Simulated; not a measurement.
# O6La2Co2, PBE +U: a self-consistent calculation at fixed positions

Program: an electronic-structure code (development build), plane waves with its own PAW datasets. The cell matches entry 1533633 of the Crystallography Open Database, at 1.002 times its volume per atom.

## Input

Lengths are in Å, energies in eV and positions fractional. Keys for the starting density, mixing and convergence are left out.

```yaml
crystal:
  lattice:
    - [-2.75256614, 2.71746464, 3.81758854]
    - [2.61181992, -2.71746464, 3.81758854]
    - [2.75256614, 2.71746464, -3.81758854]
  atoms:
    - { symbol: O, position: [0.6932, 0.25, 0.9432] }
    - { symbol: O, position: [0.3068, 0.75, 0.0568] }
    - { symbol: La, position: [0.25019, 0.25, 0.50019] }
    - { symbol: La, position: [0.74981, 0.75, 0.49981] }
    - { symbol: O, position: [0.2625, 0.2534, 0.0573] }
    - { symbol: O, position: [0.8039, 0.2466, 0.5091] }
    - { symbol: O, position: [0.7375, 0.7466, 0.9427] }
    - { symbol: O, position: [0.1961, 0.7534, 0.4909] }
    - { symbol: Co, position: [0.5, 0.0, 0.0] }
    - { symbol: Co, position: [0.0, 0.5, 0.0] }
kpoints:
  mp_grid: { grid: [4, 4, 5], shift: [0.5, 0.5, 0.0] }
magnetization:
  spin_polarized: true
scf:
  occupations: { method: fermi_dirac }
hamiltonian:
  pseudopotentials: { kind: paw }
  xc: pbe
  hubbard:
    projectors: all-electron-ortho-atomic
    sites: [{ species: Co, l: d, u_eff: 6.75 }]
basis:
  ecutwfc: 420
```

## Result

- Free energy: -26158.3162 eV per cell, -2615.8316 eV per atom (its zero depends on the PAW datasets)
- Energy extrapolated to zero smearing: -26158.2992 eV per cell
- Valence electrons: 92
- k-points at the start of the run: 40
- Spin: collinear
- Total spin moment of the cell: about 4.0 μB

Electrons near each atom are the smooth valence density's integral over a sphere (radii in Å: O 0.95, La 1.40, Co 1.39). The spheres may overlap, only waves up to 11 Å⁻¹ are summed, and the values aren't ionic charges. The spin moments are the program's own, from other spheres that don't overlap.

| Atom | Electrons | Spin moment, μB |
|---|---|---|
| O 1 | 5.72 | -0.11 |
| O 2 | 5.72 | -0.11 |
| La 3 | 8.21 | 0.01 |
| La 4 | 8.21 | 0.01 |
| O 5 | 5.72 | -0.10 |
| O 6 | 5.72 | -0.10 |
| O 7 | 5.72 | -0.10 |
| O 8 | 5.72 | -0.10 |
| Co 9 | 17.65 | 2.11 |
| Co 10 | 17.66 | 2.11 |

Long-wave Fourier components of the smooth valence density, as the integral over the cell of the density times exp(-iG·r), in electrons:

| h k l | d, Å | Re | Im |
|---|---|---|---|
| 0 1 -1 | 4.428 | -1.04 | 0.00 |
| 1 0 0 | 4.428 | -1.04 | 0.00 |
| 1 1 -1 | 3.818 | -25.6 | 0.00 |
| 0 0 1 | 3.818 | 25.0 | 0.00 |
| 1 -1 0 | 3.818 | -25.0 | 0.00 |
| 1 -1 1 | 2.717 | -21.2 | 0.00 |
| 2 0 -1 | 2.717 | 20.9 | 0.00 |
| 1 1 -2 | 2.717 | -20.9 | 0.00 |
| 0 2 -1 | 2.682 | 22.5 | 0.00 |
| 1 1 0 | 2.682 | -22.5 | 0.00 |
| 1 -1 -1 | 2.682 | -22.4 | 0.00 |
| 0 1 -2 | 2.316 | 0.90 | 0.00 |
| 2 -1 0 | 2.316 | -0.98 | 0.00 |
| 2 1 -2 | 2.316 | -0.09 | 0.00 |

This state isn't known to be the ground state.
